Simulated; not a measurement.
# ThPd2Si2, a composed functional +U: a self-consistent calculation at fixed positions

Program: an electronic-structure code (development build), plane waves with its own PAW datasets. The cell is a known structure type with other elements put in, then strained and with its atoms displaced. It was generated, and needn't be a real material.

## Input

Lengths are in Å, energies in eV and positions fractional. Keys for the starting density, mixing and convergence are left out.

```yaml
crystal:
  lattice:
    - [0.103799, 4.275409, 0.026361]
    - [4.224487, 0.103799, -0.033622]
    - [2.203691, 2.158596, -5.022383]
  atoms:
    - { symbol: Th, position: [0.977522, 0.016182, 0.974545] }
    - { symbol: Pd, position: [0.747724, 0.288982, 0.497476] }
    - { symbol: Pd, position: [0.301965, 0.720899, 0.507526] }
    - { symbol: Si, position: [0.359772, 0.39332, 0.235327] }
    - { symbol: Si, position: [0.679447, 0.643024, 0.734044] }
kpoints:
  mp_grid: { grid: [5, 5, 4], shift: [0.0, 0.5, 0.0] }
magnetization:
  spin_polarized: false
scf:
  occupations: { method: fermi_dirac }
  lower_state_search: "off"
hamiltonian:
  pseudopotentials: { kind: paw }
  xc: { exchange: r2scan, correlation: pbe }
  hubbard:
    projectors: all-electron-ortho-atomic
    sites: [{ species: Pd, l: d, u: 1.86, j: 0.59 }]
basis:
  ecutwfc: 500
```

## Result

- Free energy: -28494.2912 eV per cell, -5698.8582 eV per atom (its zero depends on the PAW datasets)
- Energy extrapolated to zero smearing: -28494.2589 eV per cell
- Valence electrons: 56
- k-points at the start of the run: 51
- Spin: not polarised

Electrons near each atom are the smooth valence density's integral over a sphere (radii in Å: Th 1.40, Pd 1.40, Si 1.40). The spheres may overlap, only waves up to 11 Å⁻¹ are summed, and the values aren't ionic charges.

| Atom | Electrons |
|---|---|
| Th 1 | 8.46 |
| Pd 2 | 17.68 |
| Pd 3 | 17.67 |
| Si 4 | 3.54 |
| Si 5 | 3.78 |

Eigenvalues of the Hubbard occupation matrices (for one spin):

- Pd 2 4d: 0.91 0.92 0.93 0.94 0.95
- Pd 3 4d: 0.91 0.92 0.92 0.94 0.95

Long-wave Fourier components of the smooth valence density, as its integral over the cell times exp(-iG·r), in electrons:

| h k l | d, Å | Re | Im |
|---|---|---|---|
| 0 0 1 | 5.018 | -23.0 | 1.72 |
| 1 0 0 | 3.949 | -0.90 | 1.87 |
| 0 1 1 | 3.913 | 8.15 | 0.16 |
| 1 0 1 | 3.912 | 7.80 | 0.92 |
| 0 1 0 | 3.868 | -2.82 | -0.10 |
| 1 1 1 | 3.078 | -17.3 | 5.29 |
| 1 -1 0 | 2.931 | -15.8 | 3.50 |
| 1 0 -1 | 2.650 | 6.81 | -0.71 |
| 0 1 2 | 2.643 | 0.53 | 0.88 |
| 1 1 2 | 2.627 | 23.2 | -3.59 |
| 1 1 0 | 2.621 | 22.8 | -3.70 |
| 1 0 2 | 2.617 | -1.65 | 2.15 |
| 0 1 -1 | 2.601 | 8.39 | -0.94 |
| 1 -1 -1 | 2.554 | 21.1 | -1.86 |

This state isn't known to be the ground state.
